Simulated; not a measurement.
# SrAu2Cd2, HSE06: a self-consistent calculation at fixed positions

Program: an electronic-structure code (development build), plane waves with its own PAW datasets. The cell is a known structure type with other elements put in, at an estimated volume. It was generated, and needn't be a real material.

## Input

Lengths are in Å, energies in eV and positions fractional. Keys for the starting density, mixing and convergence are left out.

```yaml
crystal:
  lattice:
    - [0.0, 4.566867, 0.0]
    - [4.566867, 0.0, 0.0]
    - [2.283434, 2.283434, -5.823757]
  atoms:
    - { symbol: Sr, position: [0.0, 0.0, 0.0] }
    - { symbol: Au, position: [0.391, 0.391, 0.218] }
    - { symbol: Au, position: [0.609, 0.609, 0.782] }
    - { symbol: Cd, position: [0.75, 0.25, 0.5] }
    - { symbol: Cd, position: [0.25, 0.75, 0.5] }
kpoints:
  mp_grid: { grid: [3, 3, 2], shift: [0, 0, 0] }
magnetization:
  spin_polarized: false
scf:
  occupations: { method: methfessel_paxton, width: 0.041 }
hamiltonian:
  pseudopotentials: { kind: paw }
  xc: hse06
basis:
  ecutwfc: 420
```

## Result

The hybrid ran on the mesh above. Its free energy and density were then corrected to a 4×4×3 mesh, by adding the change that a PBE run showed between the two meshes.

- Free energy: -46369.8409 eV per cell, -9273.9682 eV per atom (its zero depends on the PAW datasets)
- Valence electrons: 88
- k-points at the start of the run: 8
- Spin: not polarised

Electrons near each atom are the smooth valence density's integral over a sphere (radii in Å: Sr 1.40, Au 1.40, Cd 1.40). The spheres may overlap, only waves up to 11 Å⁻¹ are summed, and the values aren't ionic charges.

| Atom | Electrons |
|---|---|
| Sr 1 | 7.95 |
| Au 2 | 17.97 |
| Au 3 | 17.97 |
| Cd 4 | 18.78 |
| Cd 5 | 18.78 |

Long-wave Fourier components of the smooth valence density, as its integral over the cell times exp(-iG·r), in electrons:

| h k l | d, Å | Re | Im |
|---|---|---|---|
| 0 0 1 | 5.824 | -21.2 | 0.00 |
| 1 0 1 | 4.252 | -16.6 | 0.00 |
| 0 1 0 | 4.252 | -16.6 | 0.00 |
| 0 1 1 | 4.252 | -16.6 | 0.00 |
| 1 0 0 | 4.252 | -16.6 | 0.00 |
| 1 -1 0 | 3.229 | 1.67 | 0.00 |
| 1 1 1 | 3.229 | 1.66 | 0.00 |
| 0 1 2 | 2.958 | 15.3 | 0.00 |
| 0 1 -1 | 2.958 | 15.3 | 0.00 |
| 1 0 2 | 2.958 | 15.3 | 0.00 |
| 1 0 -1 | 2.958 | 15.3 | 0.00 |
| 0 0 2 | 2.912 | 9.89 | 0.00 |
| 1 1 0 | 2.824 | 34.4 | 0.00 |
| 1 1 2 | 2.824 | 34.4 | 0.00 |

This state isn't known to be the ground state.
